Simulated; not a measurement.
# PdI3Eu, r2SCAN0: a self-consistent calculation at fixed positions

Program: an electronic-structure code (development build), plane waves with its own PAW datasets. The cell is a known structure type with other elements put in, at an estimated volume. It was generated, and needn't be a real material.

## Input

Lengths are in Å, energies in eV and positions fractional. Keys for the starting density, mixing and convergence are left out.

```yaml
crystal:
  lattice:
    - [5.323244, 0.0, 0.0]
    - [0.0, 5.323244, 0.0]
    - [0.0, 0.0, 5.323244]
  atoms:
    - { symbol: Pd, position: [0.0, 0.0, 0.0] }
    - { symbol: I, position: [0.5, 0.0, 0.0] }
    - { symbol: I, position: [0.0, 0.5, 0.0] }
    - { symbol: I, position: [0.0, 0.0, 0.5] }
    - { symbol: Eu, position: [0.5, 0.5, 0.5] }
kpoints:
  mp_grid: { grid: [2, 2, 2], shift: [0, 0, 0] }
magnetization:
  spin_polarized: false
scf:
  occupations: { method: gaussian, width: 0.0719 }
hamiltonian:
  pseudopotentials: { kind: paw }
  xc: r2scan0
basis:
  ecutwfc: 500
```

## Result

The hybrid ran on the mesh above. Its free energy and density were then corrected to a 4×4×4 mesh, by adding the change that an r2SCAN run showed between the two meshes.

- Free energy: -38341.2262 eV per cell, -7668.2452 eV per atom (its zero depends on the PAW datasets)
- Valence electrons: 86
- Spin: not polarised

Electrons near each atom are the smooth valence density's integral over a sphere (radii in Å: Pd 1.40, I 1.40, Eu 1.40). The spheres may overlap, only waves up to 11 Å⁻¹ are summed, and the values aren't ionic charges.

| Atom | Electrons |
|---|---|
| Pd 1 | 17.60 |
| I 2 | 15.20 |
| I 3 | 15.20 |
| I 4 | 15.20 |
| Eu 5 | 14.53 |

Long-wave Fourier components of the smooth valence density, as its integral over the cell times exp(-iG·r), in electrons:

| h k l | d, Å | Re | Im |
|---|---|---|---|
| 0 0 1 | 5.323 | 16.3 | 0.00 |
| 0 1 0 | 5.323 | 16.3 | 0.00 |
| 1 0 0 | 5.323 | 16.3 | 0.00 |
| 0 1 1 | 3.764 | 12.9 | 0.00 |
| 0 1 -1 | 3.764 | 12.9 | 0.00 |
| 1 0 1 | 3.764 | 12.9 | 0.00 |
| 1 0 -1 | 3.764 | 12.9 | 0.00 |
| 1 1 0 | 3.764 | 12.9 | 0.00 |
| 1 -1 0 | 3.764 | 12.9 | 0.00 |
| 1 1 1 | 3.073 | -28.9 | 0.00 |
| 1 1 -1 | 3.073 | -28.9 | 0.00 |
| 1 -1 1 | 3.073 | -28.9 | 0.00 |
| 1 -1 -1 | 3.073 | -28.9 | 0.00 |
| 0 0 2 | 2.662 | 46.3 | 0.00 |

This state isn't known to be the ground state.
